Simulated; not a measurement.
# Tb2O4, r2SCAN: a self-consistent calculation at fixed positions

Program: an electronic-structure code (development build), plane waves with its own PAW datasets. The cell is a known structure type with other elements put in, at an estimated volume. It was generated, and needn't be a real material.

## Input

Lengths are in Å, energies in eV and positions fractional. Keys for the starting density, mixing and convergence are left out.

```yaml
crystal:
  lattice:
    - [2.54683682, 2.54683682, 0.0]
    - [-2.54683682, 2.54683682, 0.0]
    - [0.0, 0.0, 5.09367363]
  atoms:
    - { symbol: Tb, position: [0.0, 0.0, 0.0], spin: 6.0 }
    - { symbol: Tb, position: [0.5, 0.5, 0.5], spin: -6.0 }
    - { symbol: O, position: [0.5, 0.0, 0.25] }
    - { symbol: O, position: [0.0, 0.5, 0.75] }
    - { symbol: O, position: [0.5, 0.0, 0.75] }
    - { symbol: O, position: [0.0, 0.5, 0.25] }
kpoints:
  mp_grid: { grid: [5, 5, 4], shift: [0.0, 0.0, 0.5] }
magnetization:
  spin_polarized: true
scf:
  occupations: { method: fermi_dirac, width: 0.0227 }
hamiltonian:
  pseudopotentials: { kind: paw }
  xc: r2scan
basis:
  ecutwfc: 500
```

## Result

- Free energy: -22197.5870 eV per cell, -3699.5978 eV per atom (its zero depends on the PAW datasets)
- Energy extrapolated to zero smearing: -22197.5870 eV per cell
- Valence electrons: 62
- k-points at the start of the run: 12
- Spin: collinear
- Total spin moment of the cell: about 0.0 μB

Electrons near each atom are the smooth valence density's integral over a sphere (radii in Å: Tb 1.40, O 0.95). The spheres may overlap, only waves up to 11 Å⁻¹ are summed, and the values aren't ionic charges. The spin moments are the program's own, from other spheres that don't overlap.

| Atom | Electrons | Spin moment, μB |
|---|---|---|
| Tb 1 | 17.07 | 6.42 |
| Tb 2 | 17.07 | -6.42 |
| O 3 | 5.83 | 0.00 |
| O 4 | 5.83 | 0.00 |
| O 5 | 5.83 | 0.00 |
| O 6 | 5.83 | 0.00 |

Long-wave Fourier components of the smooth valence density, as its integral over the cell times exp(-iG·r), in electrons:

| h k l | d, Å | Re | Im |
|---|---|---|---|
| 0 1 1 | 2.941 | 22.4 | 0.00 |
| 0 1 -1 | 2.941 | 22.4 | 0.00 |
| 1 0 1 | 2.941 | 22.4 | 0.00 |
| 1 0 -1 | 2.941 | 22.4 | 0.00 |
| 1 1 0 | 2.547 | 3.51 | 0.00 |
| 1 -1 0 | 2.547 | 3.51 | 0.00 |
| 0 0 2 | 2.547 | 3.51 | 0.00 |
| 0 2 0 | 1.801 | 23.1 | 0.00 |
| 2 0 0 | 1.801 | 23.1 | 0.00 |
| 1 1 2 | 1.801 | 23.1 | 0.00 |
| 1 1 -2 | 1.801 | 23.1 | 0.00 |
| 1 -1 2 | 1.801 | 23.1 | 0.00 |
| 1 -1 -2 | 1.801 | 23.1 | 0.00 |
| 1 2 1 | 1.536 | 9.40 | 0.00 |

This state isn't known to be the ground state. An open f shell has many self-consistent states, and a run often ends in a higher one.
